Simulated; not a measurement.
# Ti4Pb2O4, r2SCAN: a self-consistent calculation at fixed positions

Program: an electronic-structure code (development build), plane waves with its own PAW datasets. The cell is a known structure type with other elements put in, at an estimated volume. It was generated, and needn't be a real material.

## Input

Lengths are in Å, energies in eV and positions fractional. Keys for the starting density, mixing and convergence are left out.

```yaml
crystal:
  lattice:
    - [4.139091, 4.172768, 0.0]
    - [4.139091, -4.172768, 0.0]
    - [4.100481, 0.0, -4.455952]
  atoms:
    - { symbol: Ti, position: [0.0, 0.0, 0.0], spin: 1.0 }
    - { symbol: Ti, position: [0.0, 0.0, 0.5], spin: -1.0 }
    - { symbol: Pb, position: [0.3725, 0.6275, 0.75] }
    - { symbol: Pb, position: [0.6275, 0.3725, 0.25] }
    - { symbol: O, position: [0.3541, 0.9875, 0.7899] }
    - { symbol: O, position: [0.0125, 0.6459, 0.7101] }
    - { symbol: O, position: [0.6459, 0.0125, 0.2101] }
    - { symbol: O, position: [0.9875, 0.3541, 0.2899] }
    - { symbol: Ti, position: [0.5, 0.0, 0.0], spin: 1.0 }
    - { symbol: Ti, position: [0.0, 0.5, 0.5], spin: 1.0 }
kpoints:
  mp_grid: { grid: [4, 4, 4], shift: [0.5, 0.5, 0.5] }
magnetization:
  spin_polarized: true
scf:
  occupations: { method: fermi_dirac }
hamiltonian:
  pseudopotentials: { kind: paw }
  xc: r2scan
basis:
  ecutwfc: 500
```

## Result

- Free energy: -36134.8228 eV per cell, -3613.4823 eV per atom (its zero depends on the PAW datasets)
- Energy extrapolated to zero smearing: -36134.7300 eV per cell
- Valence electrons: 100
- k-points at the start of the run: 32
- Spin: collinear
- Total spin moment of the cell: about 0.7 μB

Electrons near each atom are the smooth valence density's integral over a sphere (radii in Å: Ti 1.40, Pb 1.40, O 0.95). The spheres may overlap, only waves up to 11 Å⁻¹ are summed, and the values aren't ionic charges. The spin moments are the program's own, from other spheres that don't overlap.

| Atom | Electrons | Spin moment, μB |
|---|---|---|
| Ti 1 | 11.46 | 0.59 |
| Ti 2 | 11.46 | 0.10 |
| Pb 3 | 12.04 | -0.01 |
| Pb 4 | 12.04 | -0.01 |
| O 5 | 5.84 | -0.01 |
| O 6 | 5.84 | 0.01 |
| O 7 | 5.84 | -0.01 |
| O 8 | 5.84 | 0.01 |
| Ti 9 | 11.48 | -0.37 |
| Ti 10 | 11.48 | 0.11 |

Long-wave Fourier components of the smooth valence density, as its integral over the cell times exp(-iG·r), in electrons:

| h k l | d, Å | Re | Im |
|---|---|---|---|
| 0 1 0 | 4.920 | 8.66 | 0.00 |
| 1 0 0 | 4.920 | 8.66 | 0.00 |
| 0 1 1 | 4.893 | -0.67 | 0.00 |
| 1 0 1 | 4.893 | 0.67 | 0.00 |
| 1 -1 0 | 4.173 | -14.1 | 0.00 |
| 1 -1 1 | 3.046 | -2.48 | 0.00 |
| 1 -1 -1 | 3.046 | 2.47 | 0.00 |
| 1 1 0 | 3.046 | 5.44 | 0.00 |
| 1 1 2 | 3.019 | 0.40 | 0.00 |
| 0 2 1 | 2.939 | 24.5 | 0.00 |
| 2 0 1 | 2.939 | -24.5 | 0.00 |
| 0 1 -1 | 2.658 | 32.7 | 0.00 |
| 1 0 -1 | 2.658 | -32.7 | 0.00 |
| 0 1 2 | 2.645 | 22.0 | 0.00 |

This state isn't known to be the ground state.
